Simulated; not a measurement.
# Mn6Si2, PBE: a self-consistent calculation at fixed positions

Program: an electronic-structure code (development build), plane waves with its own PAW datasets. The cell is a known structure type with other elements put in, at an estimated volume. It was generated, and needn't be a real material.

## Input

Lengths are in Å, energies in eV and positions fractional. Keys for the starting density, mixing and convergence are left out.

```yaml
crystal:
  lattice:
    - [4.692428, 0.0, 0.0]
    - [0.0, 4.692428, 0.0]
    - [0.0, 0.0, 4.692428]
  atoms:
    - { symbol: Mn, position: [0.25, 0.0, 0.5] }
    - { symbol: Mn, position: [0.5, 0.75, 0.0] }
    - { symbol: Mn, position: [0.75, 0.0, 0.5] }
    - { symbol: Mn, position: [0.5, 0.25, 0.0] }
    - { symbol: Mn, position: [0.0, 0.5, 0.75] }
    - { symbol: Mn, position: [0.0, 0.5, 0.25] }
    - { symbol: Si, position: [0.0, 0.0, 0.0] }
    - { symbol: Si, position: [0.5, 0.5, 0.5] }
kpoints:
  mp_grid: { grid: [4, 4, 4], shift: [0.0, 0.0, 0.0] }
magnetization:
  spin_polarized: false
scf:
  occupations: { method: fermi_dirac }
  lower_state_search: "off"
hamiltonian:
  pseudopotentials: { kind: paw }
  xc: pbe
basis:
  ecutwfc: 420
```

## Result

- Free energy: -24665.0541 eV per cell, -3083.1318 eV per atom (its zero depends on the PAW datasets)
- Energy extrapolated to zero smearing: -24664.7978 eV per cell
- Valence electrons: 98
- k-points at the start of the run: 10
- Spin: not polarised

Electrons near each atom are the smooth valence density's integral over a sphere (radii in Å: Mn 1.40, Si 1.40). The spheres may overlap, only waves up to 11 Å⁻¹ are summed, and the values aren't ionic charges.

| Atom | Electrons |
|---|---|
| Mn 1 | 14.73 |
| Mn 2 | 14.73 |
| Mn 3 | 14.73 |
| Mn 4 | 14.73 |
| Mn 5 | 14.73 |
| Mn 6 | 14.73 |
| Si 7 | 3.59 |
| Si 8 | 3.59 |

Long-wave Fourier components of the smooth valence density, as the integral over the cell of the density times exp(-iG·r), in electrons:

| h k l | d, Å | Re | Im |
|---|---|---|---|
| 0 1 1 | 3.318 | -19.3 | 0.00 |
| 0 1 -1 | 3.318 | -19.3 | 0.00 |
| 1 0 1 | 3.318 | -19.3 | 0.00 |
| 1 0 -1 | 3.318 | -19.3 | 0.00 |
| 1 1 0 | 3.318 | -19.3 | 0.00 |
| 1 -1 0 | 3.318 | -19.3 | 0.00 |
| 0 0 2 | 2.346 | 18.1 | 0.00 |
| 0 2 0 | 2.346 | 18.1 | 0.00 |
| 2 0 0 | 2.346 | 18.1 | 0.00 |
| 0 1 2 | 2.099 | 31.2 | 0.00 |
| 0 1 -2 | 2.099 | 31.2 | 0.00 |
| 0 2 1 | 2.099 | -31.2 | 0.00 |
| 0 2 -1 | 2.099 | -31.2 | 0.00 |
| 1 0 2 | 2.099 | -31.2 | 0.00 |

This state isn't known to be the ground state. Spin polarisation was switched off, and a magnetic state may lie much lower.
